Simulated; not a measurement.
# FeAlF5, r2SCAN +U: a self-consistent calculation at fixed positions

Program: an electronic-structure code (development build), plane waves with its own PAW datasets. The cell is strained, with displaced atoms. It was generated, and needn't be a real material.

## Input

Lengths are in Å, energies in eV and positions fractional. Keys for the starting density, mixing and convergence are left out.

```yaml
crystal:
  lattice:
    - [-0.006601, 0.003696, 3.586189]
    - [3.728936, -3.112017, 1.78298]
    - [3.750446, 3.129873, -1.796765]
  atoms:
    - { symbol: Fe, position: [0.991344, 0.999299, 0.001822] }
    - { symbol: Al, position: [0.003958, 0.494067, 0.498826] }
    - { symbol: F, position: [0.984315, 0.747022, 0.743129] }
    - { symbol: F, position: [0.997617, 0.258456, 0.250422] }
    - { symbol: F, position: [0.503943, 0.498398, 0.499352] }
    - { symbol: F, position: [0.712753, 0.791696, 0.212452] }
    - { symbol: F, position: [0.291998, 0.209108, 0.787582] }
kpoints:
  mp_grid: { grid: [6, 4, 4], shift: [0.5, 0.0, 0.5] }
magnetization:
  spin_polarized: true
scf:
  occupations: { method: fermi_dirac }
hamiltonian:
  pseudopotentials: { kind: paw }
  xc: r2scan
  hubbard:
    projectors: all-electron-ortho-atomic
    sites: [{ species: Fe, l: d, u: 2.8, j: 0.87 }]
basis:
  ecutwfc: 500
```

## Result

- Free energy: -9082.7749 eV per cell, -1297.5393 eV per atom (its zero depends on the PAW datasets)
- Energy extrapolated to zero smearing: -9082.7749 eV per cell
- Valence electrons: 54
- k-points at the start of the run: 48
- Spin: collinear
- Total spin moment of the cell: about 4.0 μB

Electrons near each atom are the smooth valence density's integral over a sphere (radii in Å: Fe 1.40, Al 1.40, F 0.96). The spheres may overlap, only waves up to 11 Å⁻¹ are summed, and the values aren't ionic charges. The spin moments are the program's own, from other spheres that don't overlap.

| Atom | Electrons | Spin moment, μB |
|---|---|---|
| Fe 1 | 15.33 | 3.36 |
| Al 2 | 4.53 | 0.00 |
| F 3 | 6.81 | 0.05 |
| F 4 | 6.82 | 0.05 |
| F 5 | 6.86 | 0.00 |
| F 6 | 6.80 | 0.04 |
| F 7 | 6.81 | 0.04 |

Eigenvalues of the Hubbard occupation matrices (spin up; spin down):

- Fe 1 3d: 0.98 1.00 1.00 1.00 1.00; 0.03 0.04 0.04 0.11 0.99

Long-wave Fourier components of the smooth valence density, as its integral over the cell times exp(-iG·r), in electrons:

| h k l | d, Å | Re | Im |
|---|---|---|---|
| 0 0 1 | 4.805 | 8.48 | -0.19 |
| 0 1 0 | 4.783 | 8.60 | -0.04 |
| 0 1 1 | 3.740 | 19.2 | -0.03 |
| 1 0 -1 | 3.238 | 5.67 | 0.80 |
| 1 1 0 | 3.229 | 4.56 | 0.76 |
| 0 1 -1 | 3.123 | 18.8 | -0.17 |
| 1 0 0 | 3.113 | 14.7 | 1.43 |
| 1 1 -1 | 3.107 | 14.7 | 1.18 |
| 0 0 2 | 2.403 | -3.35 | -0.57 |
| 1 0 -2 | 2.397 | -6.48 | 0.80 |
| 1 -1 -1 | 2.393 | -6.90 | 0.31 |
| 1 1 1 | 2.391 | -6.40 | 0.00 |
| 0 2 0 | 2.391 | -3.11 | 0.57 |
| 1 2 0 | 2.383 | -6.80 | 0.50 |

This state isn't known to be the ground state.
